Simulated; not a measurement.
# I2Er4, r2SCAN: a self-consistent calculation at fixed positions

Program: an electronic-structure code (development build), plane waves with its own PAW datasets. The cell is a known structure type with other elements put in, at an estimated volume. It was generated, and needn't be a real material.

## Input

Lengths are in Å, energies in eV and positions fractional. Keys for the starting density, mixing and convergence are left out.

```yaml
crystal:
  lattice:
    - [0.0, 4.356611, 4.356611]
    - [4.356611, 0.0, 4.356611]
    - [4.356611, 4.356611, 0.0]
  atoms:
    - { symbol: I, position: [0.0, 0.0, 0.0] }
    - { symbol: I, position: [0.25, 0.25, 0.25] }
    - { symbol: Er, position: [0.625, 0.625, 0.625] }
    - { symbol: Er, position: [0.125, 0.625, 0.625] }
    - { symbol: Er, position: [0.625, 0.625, 0.125] }
    - { symbol: Er, position: [0.625, 0.125, 0.625] }
kpoints:
  mp_grid: { grid: [4, 4, 4], shift: [0.0, 0.0, 0.0] }
magnetization:
  spin_polarized: false
scf:
  occupations: { method: fermi_dirac }
  lower_state_search: standard
hamiltonian:
  pseudopotentials: { kind: paw }
  xc: r2scan
total_charge: -1
basis:
  ecutwfc: 500
```

## Result

- Free energy: -63428.4533 eV per cell, -10571.4089 eV per atom (its zero depends on the PAW datasets)
- Energy extrapolated to zero smearing: -63427.8426 eV per cell
- Valence electrons: 123
- k-points at the start of the run: 8
- Spin: not polarised

Electrons near each atom are the smooth valence density's integral over a sphere (radii in Å: I 1.40, Er 1.40). The spheres may overlap, only waves up to 11 Å⁻¹ are summed, and the values aren't ionic charges.

| Atom | Electrons |
|---|---|
| I 1 | 15.14 |
| I 2 | 15.14 |
| Er 3 | 20.33 |
| Er 4 | 20.33 |
| Er 5 | 20.33 |
| Er 6 | 20.33 |

Long-wave Fourier components of the smooth valence density, as its integral over the cell times exp(-iG·r), in electrons:

| h k l | d, Å | Re | Im |
|---|---|---|---|
| 0 0 1 | 5.031 | -12.6 | 12.6 |
| 0 1 0 | 5.031 | -12.6 | 12.6 |
| 1 0 0 | 5.031 | -12.6 | 12.6 |
| 1 1 1 | 5.031 | -12.6 | -12.6 |
| 0 1 -1 | 3.081 | 21.1 | 0.00 |
| 1 0 -1 | 3.081 | 21.1 | 0.00 |
| 1 1 2 | 3.081 | 21.1 | 0.00 |
| 1 2 1 | 3.081 | 21.1 | 0.00 |
| 1 -1 0 | 3.081 | 21.1 | 0.00 |
| 2 1 1 | 3.081 | 21.1 | 0.00 |
| 1 1 -1 | 2.627 | 27.6 | -27.6 |
| 1 2 0 | 2.627 | 27.6 | 27.6 |
| 2 1 0 | 2.627 | 27.6 | 27.6 |
| 2 2 1 | 2.627 | 27.6 | -27.6 |

This state isn't known to be the ground state.
